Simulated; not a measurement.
# Li2Si2H4, PBE: a self-consistent calculation at fixed positions

Program: an electronic-structure code (development build), plane waves with its own PAW datasets. The cell is a known structure type with other elements put in, then strained and with its atoms displaced. It was generated, and needn't be a real material.

## Input

Lengths are in Å, energies in eV and positions fractional. Keys for the starting density, mixing and convergence are left out.

```yaml
crystal:
  lattice:
    - [-0.065223, 4.404847, 0.108442]
    - [4.713392, -0.065223, 0.023173]
    - [2.306105, 2.085676, -3.515049]
  atoms:
    - { symbol: Li, position: [0.478967, 0.502959, 0.049084] }
    - { symbol: Li, position: [0.23418, 0.738384, 0.453815] }
    - { symbol: Si, position: [0.989516, 0.998415, 0.978461] }
    - { symbol: Si, position: [0.745075, 0.236351, 0.489906] }
    - { symbol: H, position: [0.416002, 0.297508, 0.739769] }
    - { symbol: H, position: [0.720174, 0.160685, 0.279817] }
    - { symbol: H, position: [0.873843, 0.940781, 0.782433] }
    - { symbol: H, position: [0.039803, 0.610183, 0.255428] }
kpoints:
  mp_grid: { grid: [5, 5, 5], shift: [0.5, 0.0, 0.0] }
magnetization:
  spin_polarized: false
scf:
  occupations: { method: fermi_dirac }
  lower_state_search: "off"
hamiltonian:
  pseudopotentials: { kind: paw }
  xc: pbe
basis:
  ecutwfc: 420
```

## Result

- Free energy: -1738.8091 eV per cell, -217.3511 eV per atom (its zero depends on the PAW datasets)
- Energy extrapolated to zero smearing: -1738.7749 eV per cell
- Valence electrons: 18
- k-points at the start of the run: 63
- Spin: not polarised

Electrons near each atom are the smooth valence density's integral over a sphere (radii in Å: Li 1.40, Si 1.40, H 0.66). The spheres may overlap, only waves up to 11 Å⁻¹ are summed, and the values aren't ionic charges.

| Atom | Electrons |
|---|---|
| Li 1 | 2.78 |
| Li 2 | 2.78 |
| Si 3 | 3.74 |
| Si 4 | 4.08 |
| H 5 | 0.71 |
| H 6 | 0.89 |
| H 7 | 0.84 |
| H 8 | 0.72 |

Long-wave Fourier components of the smooth valence density, as its integral over the cell times exp(-iG·r), in electrons:

| h k l | d, Å | Re | Im |
|---|---|---|---|
| 0 1 0 | 3.955 | 0.14 | -0.35 |
| 0 1 1 | 3.915 | 0.79 | 1.76 |
| 1 0 0 | 3.831 | 0.36 | 0.34 |
| 1 0 1 | 3.670 | -0.40 | 0.22 |
| 0 0 1 | 3.578 | -0.09 | -1.14 |
| 1 -1 0 | 3.263 | -0.18 | 0.15 |
| 1 1 1 | 3.170 | -0.10 | -1.22 |
| 1 -1 -1 | 2.446 | 4.07 | -1.70 |
| 1 1 0 | 2.424 | 4.42 | 2.45 |
| 1 -1 1 | 2.378 | 4.24 | 2.28 |
| 0 2 1 | 2.356 | 2.11 | 0.58 |
| 1 1 2 | 2.325 | 2.65 | -0.99 |
| 2 0 1 | 2.200 | 1.99 | 1.26 |
| 1 0 -1 | 2.140 | -1.11 | 1.11 |

This state isn't known to be the ground state.
